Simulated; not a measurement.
# Hg2Sr2Sn2, r2SCAN with spin-orbit coupling: a self-consistent calculation at fixed positions

Program: an electronic-structure code (development build), plane waves with its own PAW datasets. The cell is a known structure type with other elements put in, at an estimated volume. It was generated, and needn't be a real material.

## Input

Lengths are in Å, energies in eV and positions fractional. Keys for the starting density, mixing and convergence are left out.

```yaml
crystal:
  lattice:
    - [4.828893, 0.0, 0.0]
    - [-2.414447, 4.181949, 0.0]
    - [0.0, 0.0, 9.654807]
  atoms:
    - { symbol: Hg, position: [0.3333, 0.6667, 0.25] }
    - { symbol: Hg, position: [0.6666, 0.3333, 0.75] }
    - { symbol: Sr, position: [0.0, 0.0, 0.0] }
    - { symbol: Sr, position: [0.0, 0.0, 0.5] }
    - { symbol: Sn, position: [0.3333, 0.6667, 0.75] }
    - { symbol: Sn, position: [0.6666, 0.3333, 0.25] }
kpoints:
  mp_grid: { grid: [4, 4, 2], shift: [0.0, 0.0, 0.0] }
magnetization:
  noncollinear: true
  spin_orbit: true
scf:
  occupations: { method: cold, width: 0.0101 }
hamiltonian:
  pseudopotentials: { kind: paw_fr }
  xc: r2scan
basis:
  ecutwfc: 500
```

## Result

- Free energy: -46767.9101 eV per cell, -7794.6517 eV per atom (its zero depends on the PAW datasets)
- Energy extrapolated to zero smearing: -46767.9100 eV per cell
- Valence electrons: 88
- k-points at the start of the run: 14
- Spin: spinor wavefunctions, with every site's spin moment under 0.01 μB

Electrons near each atom are the smooth valence density's integral over a sphere (radii in Å: Hg 1.40, Sr 1.40, Sn 1.40). The spheres may overlap, only waves up to 11 Å⁻¹ are summed, and the values aren't ionic charges.

| Atom | Electrons |
|---|---|
| Hg 1 | 18.69 |
| Hg 2 | 18.69 |
| Sr 3 | 7.93 |
| Sr 4 | 7.93 |
| Sn 5 | 12.32 |
| Sn 6 | 12.32 |

Long-wave Fourier components of the smooth valence density, as the integral over the cell of the density times exp(-iG·r), in electrons:

| h k l | d, Å | Re | Im |
|---|---|---|---|
| 0 0 2 | 4.827 | -41.3 | 0.00 |
| 0 1 0 | 4.182 | -13.4 | 0.00 |
| 1 -1 0 | 4.182 | -13.4 | -0.01 |
| 1 0 0 | 4.182 | -13.4 | -0.01 |
| 0 1 1 | 3.837 | 8.59 | 0.00 |
| 0 1 -1 | 3.837 | -8.59 | 0.00 |
| 1 -1 1 | 3.837 | 8.59 | 0.00 |
| 1 -1 -1 | 3.837 | -8.59 | 0.00 |
| 1 0 1 | 3.837 | -8.59 | 0.00 |
| 1 0 -1 | 3.837 | 8.59 | 0.00 |
| 0 1 2 | 3.161 | 31.3 | 0.00 |
| 0 1 -2 | 3.161 | 31.3 | 0.00 |
| 1 -1 2 | 3.161 | 31.3 | 0.01 |
| 1 -1 -2 | 3.161 | 31.3 | 0.01 |

This state isn't known to be the ground state.
